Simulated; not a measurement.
# CsPbMo3, r2SCAN: a self-consistent calculation at fixed positions

Program: an electronic-structure code (development build), plane waves with its own PAW datasets. The cell is a known structure type with other elements put in, at an estimated volume. It was generated, and needn't be a real material.

## Input

Lengths are in Å, energies in eV and positions fractional. Keys for the starting density, mixing and convergence are left out.

```yaml
crystal:
  lattice:
    - [5.22581454, 0.0, 0.0]
    - [0.0, 5.22581454, 0.0]
    - [0.0, 0.0, 5.22581454]
  atoms:
    - { symbol: Cs, position: [0.0, 0.0, 0.0] }
    - { symbol: Pb, position: [0.5, 0.5, 0.5] }
    - { symbol: Mo, position: [0.5, 0.5, 0.0] }
    - { symbol: Mo, position: [0.0, 0.5, 0.5] }
    - { symbol: Mo, position: [0.5, 0.0, 0.5] }
kpoints:
  mp_grid: { grid: [4, 4, 4], shift: [0.0, 0.0, 0.0] }
magnetization:
  spin_polarized: false
scf:
  occupations: { method: fermi_dirac, width: 0.0141 }
  lower_state_search: "off"
hamiltonian:
  pseudopotentials: { kind: paw }
  xc: r2scan
basis:
  ecutwfc: 500
```

## Result

- Free energy: -32495.5384 eV per cell, -6499.1077 eV per atom (its zero depends on the PAW datasets)
- Energy extrapolated to zero smearing: -32495.5318 eV per cell
- Valence electrons: 65
- k-points at the start of the run: 10
- Spin: not polarised

Electrons near each atom are the smooth valence density's integral over a sphere (radii in Å: Cs 1.40, Pb 1.40, Mo 1.40). The spheres may overlap, only waves up to 11 Å⁻¹ are summed, and the values aren't ionic charges.

| Atom | Electrons |
|---|---|
| Cs 1 | 6.70 |
| Pb 2 | 12.72 |
| Mo 3 | 12.33 |
| Mo 4 | 12.33 |
| Mo 5 | 12.33 |

Long-wave Fourier components of the smooth valence density, as its integral over the cell times exp(-iG·r), in electrons:

| h k l | d, Å | Re | Im |
|---|---|---|---|
| 0 0 1 | 5.226 | -16.4 | 0.00 |
| 0 1 0 | 5.226 | -16.4 | 0.00 |
| 1 0 0 | 5.226 | -16.4 | 0.00 |
| 0 1 1 | 3.695 | 4.10 | 0.00 |
| 0 1 -1 | 3.695 | 4.10 | 0.00 |
| 1 0 1 | 3.695 | 4.10 | 0.00 |
| 1 0 -1 | 3.695 | 4.10 | 0.00 |
| 1 1 0 | 3.695 | 4.10 | 0.00 |
| 1 -1 0 | 3.695 | 4.10 | 0.00 |
| 1 1 1 | 3.017 | 18.5 | 0.00 |
| 1 1 -1 | 3.017 | 18.5 | 0.00 |
| 1 -1 1 | 3.017 | 18.5 | 0.00 |
| 1 -1 -1 | 3.017 | 18.5 | 0.00 |
| 0 0 2 | 2.613 | 28.1 | 0.00 |

This state isn't known to be the ground state.
